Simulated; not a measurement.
# V2Zr2Si2, PBE: a self-consistent calculation at fixed positions

Program: an electronic-structure code (development build), plane waves with its own PAW datasets. The cell matches entry 9008332 of the Crystallography Open Database, at 1.029 times its volume per atom.

## Input

Lengths are in Å, energies in eV and positions fractional. Keys for the starting density, mixing and convergence are left out.

```yaml
crystal:
  lattice:
    - [3.730225, 0.0, 0.0]
    - [0.0, 3.730225, 0.0]
    - [0.0, 0.0, 7.280754]
  atoms:
    - { symbol: V, position: [0.0, 0.0, 0.0] }
    - { symbol: V, position: [0.5, 0.5, 0.0] }
    - { symbol: Zr, position: [0.5, 0.0, 0.64] }
    - { symbol: Zr, position: [0.0, 0.5, 0.36] }
    - { symbol: Si, position: [0.5, 0.0, 0.255] }
    - { symbol: Si, position: [0.0, 0.5, 0.745] }
kpoints:
  mp_grid: { grid: [5, 5, 3], shift: [0.5, 0.5, 0.0] }
magnetization:
  spin_polarized: false
scf:
  occupations: { method: fermi_dirac }
  lower_state_search: "off"
hamiltonian:
  pseudopotentials: { kind: paw }
  xc: pbe
basis:
  ecutwfc: 420
```

## Result

- Free energy: -15468.6438 eV per cell, -2578.1073 eV per atom (its zero depends on the PAW datasets)
- Energy extrapolated to zero smearing: -15468.5824 eV per cell
- Valence electrons: 58
- k-points at the start of the run: 12
- Spin: not polarised

Electrons near each atom are the smooth valence density's integral over a sphere (radii in Å: V 1.40, Zr 1.40, Si 1.40). The spheres may overlap, only waves up to 11 Å⁻¹ are summed, and the values aren't ionic charges.

| Atom | Electrons |
|---|---|
| V 1 | 12.29 |
| V 2 | 12.29 |
| Zr 3 | 10.07 |
| Zr 4 | 10.07 |
| Si 5 | 3.68 |
| Si 6 | 3.68 |

Long-wave Fourier components of the smooth valence density, as its integral over the cell times exp(-iG·r), in electrons:

| h k l | d, Å | Re | Im |
|---|---|---|---|
| 0 0 1 | 7.281 | 10.3 | 0.00 |
| 0 0 2 | 3.640 | 12.8 | 0.00 |
| 0 1 1 | 3.320 | 0.00 | 7.33 |
| 0 1 -1 | 3.320 | 0.00 | -7.33 |
| 1 0 1 | 3.320 | 0.00 | -7.33 |
| 1 0 -1 | 3.320 | 0.00 | 7.33 |
| 1 1 0 | 2.638 | 3.61 | 0.00 |
| 1 -1 0 | 2.638 | 3.61 | 0.00 |
| 0 1 2 | 2.605 | 0.00 | -9.49 |
| 0 1 -2 | 2.605 | 0.00 | 9.49 |
| 1 0 2 | 2.605 | 0.00 | 9.49 |
| 1 0 -2 | 2.605 | 0.00 | -9.49 |
| 1 1 1 | 2.480 | 20.0 | 0.00 |
| 1 1 -1 | 2.480 | 20.0 | 0.00 |

This state isn't known to be the ground state.
